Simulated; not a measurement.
# Y2As2MnF2, revPBE: a self-consistent calculation at fixed positions

Program: an electronic-structure code (development build), plane waves with its own PAW datasets. The cell is a crystal's, with a point defect. It was generated, and needn't be a real material.

## Input

Lengths are in Å, energies in eV and positions fractional. Keys for the starting density, mixing and convergence are left out.

```yaml
crystal:
  lattice:
    - [4.084146, 0.031166, -0.015655]
    - [0.031166, 4.008286, 0.009794]
    - [-0.034496, 0.021582, 8.938986]
  atoms:
    - { symbol: "Y", position: [0.552331, 0.001413, 0.343073] }
    - { symbol: "Y", position: [0.997251, 0.550233, 0.678454] }
    - { symbol: As, position: [0.994526, 0.455975, 0.156029] }
    - { symbol: As, position: [0.504306, 0.023311, 0.815169] }
    - { symbol: Mn, position: [0.005061, 0.043639, 0.006404] }
    - { symbol: F, position: [0.493506, 0.478644, 0.509566] }
    - { symbol: F, position: [0.010433, 0.969186, 0.506584] }
kpoints:
  mp_grid: { grid: [5, 5, 2], shift: [0.0, 0.5, 0.0] }
magnetization:
  spin_polarized: false
scf:
  occupations: { method: fermi_dirac }
  lower_state_search: "off"
hamiltonian:
  pseudopotentials: { kind: paw }
  xc: revpbe
basis:
  ecutwfc: 420
```

## Result

- Free energy: -22955.2939 eV per cell, -3279.3277 eV per atom (its zero depends on the PAW datasets)
- Energy extrapolated to zero smearing: -22955.1683 eV per cell
- Valence electrons: 81
- k-points at the start of the run: 26
- Spin: not polarised

Electrons near each atom are the smooth valence density's integral over a sphere (radii in Å: Y 1.40, As 1.40, Mn 1.40, F 0.96). The spheres may overlap, only waves up to 11 Å⁻¹ are summed, and the values aren't ionic charges.

| Atom | Electrons |
|---|---|
| Y 1 | 8.64 |
| Y 2 | 8.72 |
| As 3 | 14.21 |
| As 4 | 14.04 |
| Mn 5 | 14.43 |
| F 6 | 6.71 |
| F 7 | 6.73 |

Long-wave Fourier components of the smooth valence density, as its integral over the cell times exp(-iG·r), in electrons:

| h k l | d, Å | Re | Im |
|---|---|---|---|
| 0 0 1 | 8.939 | 4.75 | 2.05 |
| 0 0 2 | 4.469 | 4.15 | -3.72 |
| 1 0 0 | 4.084 | 12.3 | 2.10 |
| 0 1 0 | 4.008 | 12.1 | -5.82 |
| 1 0 -1 | 3.725 | 12.3 | 9.21 |
| 1 0 1 | 3.704 | 15.7 | -10.4 |
| 0 1 1 | 3.664 | 5.64 | 1.39 |
| 0 1 -1 | 3.650 | 11.7 | -14.8 |
| 1 0 -2 | 3.026 | 13.6 | 24.0 |
| 1 0 2 | 3.003 | 10.6 | -27.8 |
| 0 1 2 | 2.991 | 7.40 | 22.6 |
| 0 0 3 | 2.980 | -9.62 | -7.12 |
| 0 1 -2 | 2.977 | 8.18 | -25.4 |
| 1 1 0 | 2.883 | -8.04 | 0.38 |

This state isn't known to be the ground state.
